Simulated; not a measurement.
# F6ZnPt, PBE: a self-consistent calculation at fixed positions

Program: an electronic-structure code (development build), plane waves with its own PAW datasets. The cell is a crystal's, with a point defect. It was generated, and needn't be a real material.

## Input

Lengths are in Å, energies in eV and positions fractional. Keys for the starting density, mixing and convergence are left out.

```yaml
crystal:
  lattice:
    - [5.194322, 0.086684, 0.019033]
    - [-2.522091, 4.54546, -0.059486]
    - [-0.03231, -3.112968, 4.85389]
  atoms:
    - { symbol: F, position: [0.240384, 0.896339, 0.724515] }
    - { symbol: F, position: [0.915273, 0.110958, 0.740589] }
    - { symbol: F, position: [0.639002, 0.471378, 0.735637] }
    - { symbol: F, position: [0.744348, 0.14997, 0.269574] }
    - { symbol: Zn, position: [0.102348, 0.869058, 0.239893] }
    - { symbol: F, position: [0.390285, 0.527339, 0.295438] }
    - { symbol: Pt, position: [0.955962, 0.96843, 0.977976] }
    - { symbol: F, position: [0.47983, 0.951859, 0.432048] }
kpoints:
  mp_grid: { grid: [4, 5, 4], shift: [0.5, 0.5, 0.5] }
magnetization:
  spin_polarized: false
scf:
  occupations: { method: fermi_dirac }
  lower_state_search: "off"
hamiltonian:
  pseudopotentials: { kind: paw }
  xc: pbe
basis:
  ecutwfc: 420
```

## Result

- Free energy: -20679.1673 eV per cell, -2584.8959 eV per atom (its zero depends on the PAW datasets)
- Energy extrapolated to zero smearing: -20679.0428 eV per cell
- Valence electrons: 72
- k-points at the start of the run: 40
- Spin: not polarised

Electrons near each atom are the smooth valence density's integral over a sphere (radii in Å: F 0.96, Zn 1.40, Pt 1.40). The spheres may overlap, only waves up to 11 Å⁻¹ are summed, and the values aren't ionic charges.

| Atom | Electrons |
|---|---|
| F 1 | 6.56 |
| F 2 | 6.68 |
| F 3 | 6.59 |
| F 4 | 6.56 |
| Zn 5 | 11.60 |
| F 6 | 6.51 |
| Pt 7 | 17.26 |
| F 8 | 6.53 |

Long-wave Fourier components of the smooth valence density, as the integral over the cell of the density times exp(-iG·r), in electrons:

| h k l | d, Å | Re | Im |
|---|---|---|---|
| 0 0 1 | 4.820 | 4.58 | -3.98 |
| 0 1 -1 | 4.400 | 4.31 | 3.03 |
| 1 0 0 | 4.364 | 11.6 | 1.03 |
| 1 -1 0 | 4.237 | 9.04 | -4.07 |
| 1 0 -1 | 3.879 | 25.1 | 1.47 |
| 0 1 0 | 3.834 | 25.6 | 5.95 |
| 1 -1 1 | 3.823 | 20.7 | 4.37 |
| 0 1 -2 | 2.870 | 5.52 | -0.86 |
| 1 0 1 | 2.833 | 10.8 | 6.01 |
| 1 -1 -1 | 2.783 | 11.5 | -6.27 |
| 1 1 -1 | 2.674 | -2.97 | 7.02 |
| 1 -2 1 | 2.597 | -3.33 | 4.44 |
| 2 -1 0 | 2.596 | 3.36 | -0.85 |
| 1 0 -2 | 2.450 | 1.82 | 6.99 |

This state isn't known to be the ground state.
